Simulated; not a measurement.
# O6K2MoMn, r2SCAN: a self-consistent calculation at fixed positions

Program: an electronic-structure code (development build), plane waves with its own PAW datasets. The cell is a known structure type with other elements put in, at an estimated volume. It was generated, and needn't be a real material.

## Input

Lengths are in Å, energies in eV and positions fractional. Keys for the starting density, mixing and convergence are left out.

```yaml
crystal:
  lattice:
    - [0.0, 4.126122, 4.126122]
    - [4.126122, 0.0, 4.126122]
    - [4.126122, 4.126122, 0.0]
  atoms:
    - { symbol: O, position: [0.736, 0.264, 0.264] }
    - { symbol: O, position: [0.264, 0.736, 0.264] }
    - { symbol: O, position: [0.264, 0.736, 0.736] }
    - { symbol: O, position: [0.736, 0.264, 0.736] }
    - { symbol: O, position: [0.264, 0.264, 0.736] }
    - { symbol: O, position: [0.736, 0.736, 0.264] }
    - { symbol: K, position: [0.25, 0.25, 0.25] }
    - { symbol: K, position: [0.75, 0.75, 0.75] }
    - { symbol: Mo, position: [0.5, 0.5, 0.5] }
    - { symbol: Mn, position: [0.0, 0.0, 0.0] }
kpoints:
  mp_grid: { grid: [4, 4, 4], shift: [0.0, 0.0, 0.0] }
magnetization:
  spin_polarized: false
scf:
  occupations: { method: fermi_dirac }
  lower_state_search: "off"
hamiltonian:
  pseudopotentials: { kind: paw }
  xc: r2scan
basis:
  ecutwfc: 500
```

## Result

- Free energy: -15368.2960 eV per cell, -1536.8296 eV per atom (its zero depends on the PAW datasets)
- Energy extrapolated to zero smearing: -15368.1622 eV per cell
- Valence electrons: 83
- k-points at the start of the run: 8
- Spin: not polarised

Electrons near each atom are the smooth valence density's integral over a sphere (radii in Å: O 0.95, K 1.40, Mo 1.40, Mn 1.40). The spheres may overlap, only waves up to 11 Å⁻¹ are summed, and the values aren't ionic charges.

| Atom | Electrons |
|---|---|
| O 1 | 5.62 |
| O 2 | 5.62 |
| O 3 | 5.62 |
| O 4 | 5.62 |
| O 5 | 5.62 |
| O 6 | 5.62 |
| K 7 | 7.85 |
| K 8 | 7.85 |
| Mo 9 | 13.35 |
| Mn 10 | 13.98 |

Long-wave Fourier components of the smooth valence density, as its integral over the cell times exp(-iG·r), in electrons:

| h k l | d, Å | Re | Im |
|---|---|---|---|
| 0 0 1 | 4.764 | -0.81 | 0.00 |
| 0 1 0 | 4.764 | -0.81 | 0.00 |
| 1 0 0 | 4.764 | -0.81 | 0.00 |
| 1 1 1 | 4.764 | -0.81 | 0.00 |
| 0 1 1 | 4.126 | 19.2 | 0.00 |
| 1 0 1 | 4.126 | 19.2 | 0.00 |
| 1 1 0 | 4.126 | 19.2 | 0.00 |
| 0 1 -1 | 2.918 | 18.5 | 0.00 |
| 1 0 -1 | 2.918 | 18.5 | 0.00 |
| 1 1 2 | 2.918 | 18.5 | 0.00 |
| 1 2 1 | 2.918 | 18.5 | 0.00 |
| 1 -1 0 | 2.918 | 18.5 | 0.00 |
| 2 1 1 | 2.918 | 18.5 | 0.00 |
| 0 1 2 | 2.488 | 3.68 | 0.00 |

This state isn't known to be the ground state.
